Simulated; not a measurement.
# Li4Ga4S8, a composed functional: a self-consistent calculation at fixed positions

Program: an electronic-structure code (development build), plane waves with its own PAW datasets. The cell is strained, with displaced atoms. It was generated, and needn't be a real material.

## Input

Lengths are in Å, energies in eV and positions fractional. Keys for the starting density, mixing and convergence are left out.

```yaml
crystal:
  lattice:
    - [6.670986, -0.04903, -0.025898]
    - [-0.059206, 8.077275, -0.017676]
    - [-0.024782, -0.014007, 6.319975]
  atoms:
    - { symbol: Li, position: [0.442422, 0.156229, 0.124192] }
    - { symbol: Li, position: [0.619237, 0.818874, 0.642286] }
    - { symbol: Li, position: [0.081772, 0.644576, 0.625037] }
    - { symbol: Li, position: [0.936959, 0.346875, 0.13584] }
    - { symbol: Ga, position: [0.057143, 0.134342, 0.618555] }
    - { symbol: Ga, position: [0.954939, 0.883205, 0.10441] }
    - { symbol: Ga, position: [0.412922, 0.613817, 0.158463] }
    - { symbol: Ga, position: [0.538814, 0.344529, 0.626326] }
    - { symbol: S, position: [0.100329, 0.623064, 0.003227] }
    - { symbol: S, position: [0.909245, 0.381951, 0.44393] }
    - { symbol: S, position: [0.432426, 0.141523, 0.454019] }
    - { symbol: S, position: [0.578075, 0.913335, 0.03583] }
    - { symbol: S, position: [0.079361, 0.100393, 0.006862] }
    - { symbol: S, position: [0.974402, 0.865883, 0.45602] }
    - { symbol: S, position: [0.428524, 0.573536, 0.490079] }
    - { symbol: S, position: [0.51182, 0.370199, 0.986985] }
kpoints:
  mp_grid: { grid: [3, 3, 3], shift: [0.5, 0.0, 0.0] }
magnetization:
  spin_polarized: false
scf:
  occupations: { method: fermi_dirac, width: 0.0305 }
  lower_state_search: "off"
hamiltonian:
  pseudopotentials: { kind: paw }
  xc:
    exchange: { pbe: { weight: 1.0, kappa: 0.884, mu: 0.1081 } }
    correlation: { pbe: { weight: 1.0, beta: 0.0562 } }
basis:
  ecutwfc: 420
```

## Result

- Free energy: -22793.8434 eV per cell, -1424.6152 eV per atom (its zero depends on the PAW datasets)
- Energy extrapolated to zero smearing: -22793.8434 eV per cell
- Valence electrons: 112
- k-points at the start of the run: 14
- Spin: not polarised

Electrons near each atom are the smooth valence density's integral over a sphere (radii in Å: Li 1.40, Ga 1.40, S 1.32). The spheres may overlap, only waves up to 11 Å⁻¹ are summed, and the values aren't ionic charges.

| Atom | Electrons |
|---|---|
| Li 1 | 3.75 |
| Li 2 | 2.49 |
| Li 3 | 2.92 |
| Li 4 | 3.21 |
| Ga 5 | 11.74 |
| Ga 6 | 12.44 |
| Ga 7 | 12.20 |
| Ga 8 | 12.43 |
| S 9 | 5.32 |
| S 10 | 5.24 |
| S 11 | 5.42 |
| S 12 | 5.18 |
| S 13 | 5.50 |
| S 14 | 5.37 |
| S 15 | 5.54 |
| S 16 | 5.39 |

Long-wave Fourier components of the smooth valence density, as the integral over the cell of the density times exp(-iG·r), in electrons:

| h k l | d, Å | Re | Im |
|---|---|---|---|
| 0 1 0 | 8.077 | 0.18 | -4.90 |
| 1 0 0 | 6.670 | 0.18 | -7.00 |
| 0 0 1 | 6.320 | -0.51 | -6.64 |
| 1 -1 0 | 5.181 | 24.1 | -1.84 |
| 1 1 0 | 5.106 | 25.7 | 9.90 |
| 0 1 -1 | 4.988 | -12.4 | 16.5 |
| 0 1 1 | 4.966 | 20.5 | 18.4 |
| 1 0 -1 | 4.606 | 3.65 | -1.41 |
| 1 0 1 | 4.570 | 0.23 | -1.40 |
| 0 2 0 | 4.038 | -1.76 | -0.40 |
| 1 -1 -1 | 4.013 | -8.11 | 3.71 |
| 1 -1 1 | 4.000 | 6.33 | 8.38 |
| 1 1 -1 | 3.989 | -3.58 | 10.6 |
| 1 1 1 | 3.955 | 3.83 | 5.67 |

This state isn't known to be the ground state.
